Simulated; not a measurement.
# Nb2MnBa3Si9, a composed functional: a self-consistent calculation at fixed positions

Program: an electronic-structure code (development build), plane waves with its own PAW datasets. The cell is a known structure type with other elements put in, at an estimated volume. It was generated, and needn't be a real material.

## Input

Lengths are in Å, energies in eV and positions fractional. Keys for the starting density, mixing and convergence are left out.

```yaml
crystal:
  lattice:
    - [3.162416, 5.477451, 0.0]
    - [-3.162405, 5.477451, 0.0]
    - [0.0, 0.0, 7.773346]
  atoms:
    - { symbol: Nb, position: [0.3333, 0.3334, 0.174] }
    - { symbol: Nb, position: [0.6667, 0.6666, 0.826] }
    - { symbol: Mn, position: [0.0, 0.0, 0.5] }
    - { symbol: Ba, position: [0.0, 0.0, 0.0] }
    - { symbol: Ba, position: [0.3333, 0.3334, 0.6659] }
    - { symbol: Ba, position: [0.6667, 0.6666, 0.3341] }
    - { symbol: Si, position: [0.5, 0.5, 0.0] }
    - { symbol: Si, position: [0.0, 0.5, 0.0] }
    - { symbol: Si, position: [0.5, 0.0, 0.0] }
    - { symbol: Si, position: [0.1732, 0.1732, 0.3216] }
    - { symbol: Si, position: [0.6536, 0.1732, 0.3216] }
    - { symbol: Si, position: [0.1732, 0.6536, 0.3216] }
    - { symbol: Si, position: [0.3464, 0.8268, 0.6784] }
    - { symbol: Si, position: [0.8268, 0.8268, 0.6784] }
    - { symbol: Si, position: [0.8268, 0.3464, 0.6784] }
kpoints:
  mp_grid: { grid: [4, 4, 3], shift: [0.0, 0.0, 0.0] }
magnetization:
  spin_polarized: false
scf:
  occupations: { method: fermi_dirac }
  lower_state_search: "off"
hamiltonian:
  pseudopotentials: { kind: paw }
  xc: { exchange: slater, correlation: none }
basis:
  ecutwfc: 420
```

## Result

- Free energy: -34566.9714 eV per cell, -2304.4648 eV per atom (its zero depends on the PAW datasets)
- Energy extrapolated to zero smearing: -34566.8725 eV per cell
- Valence electrons: 107
- k-points at the start of the run: 17
- Spin: not polarised

Electrons near each atom are the smooth valence density's integral over a sphere (radii in Å: Nb 1.40, Mn 1.40, Ba 1.40, Si 1.40). The spheres may overlap, only waves up to 11 Å⁻¹ are summed, and the values aren't ionic charges.

| Atom | Electrons |
|---|---|
| Nb 1 | 13.03 |
| Nb 2 | 13.03 |
| Mn 3 | 15.14 |
| Ba 4 | 7.55 |
| Ba 5 | 7.54 |
| Ba 6 | 7.54 |
| Si 7 | 3.68 |
| Si 8 | 3.68 |
| Si 9 | 3.68 |
| Si 10 | 3.77 |
| Si 11 | 3.77 |
| Si 12 | 3.78 |
| Si 13 | 3.77 |
| Si 14 | 3.77 |
| Si 15 | 3.78 |

Long-wave Fourier components of the smooth valence density, as its integral over the cell times exp(-iG·r), in electrons:

| h k l | d, Å | Re | Im |
|---|---|---|---|
| 0 0 1 | 7.773 | -2.13 | 0.00 |
| 1 0 0 | 5.478 | 1.93 | 0.00 |
| 1 1 0 | 5.478 | 1.93 | 0.00 |
| 0 1 0 | 5.478 | 1.91 | 0.00 |
| 1 0 1 | 4.478 | -21.0 | 0.00 |
| 1 0 -1 | 4.478 | -1.21 | 0.00 |
| 1 1 1 | 4.478 | -1.21 | 0.00 |
| 1 1 -1 | 4.478 | -21.0 | 0.00 |
| 0 1 1 | 4.478 | -21.0 | 0.00 |
| 0 1 -1 | 4.478 | -1.22 | 0.00 |
| 0 0 2 | 3.887 | 0.44 | 0.00 |
| 1 0 2 | 3.170 | 4.73 | 0.00 |
| 1 0 -2 | 3.170 | 33.3 | 0.00 |
| 1 1 2 | 3.170 | 33.3 | 0.00 |

This state isn't known to be the ground state.
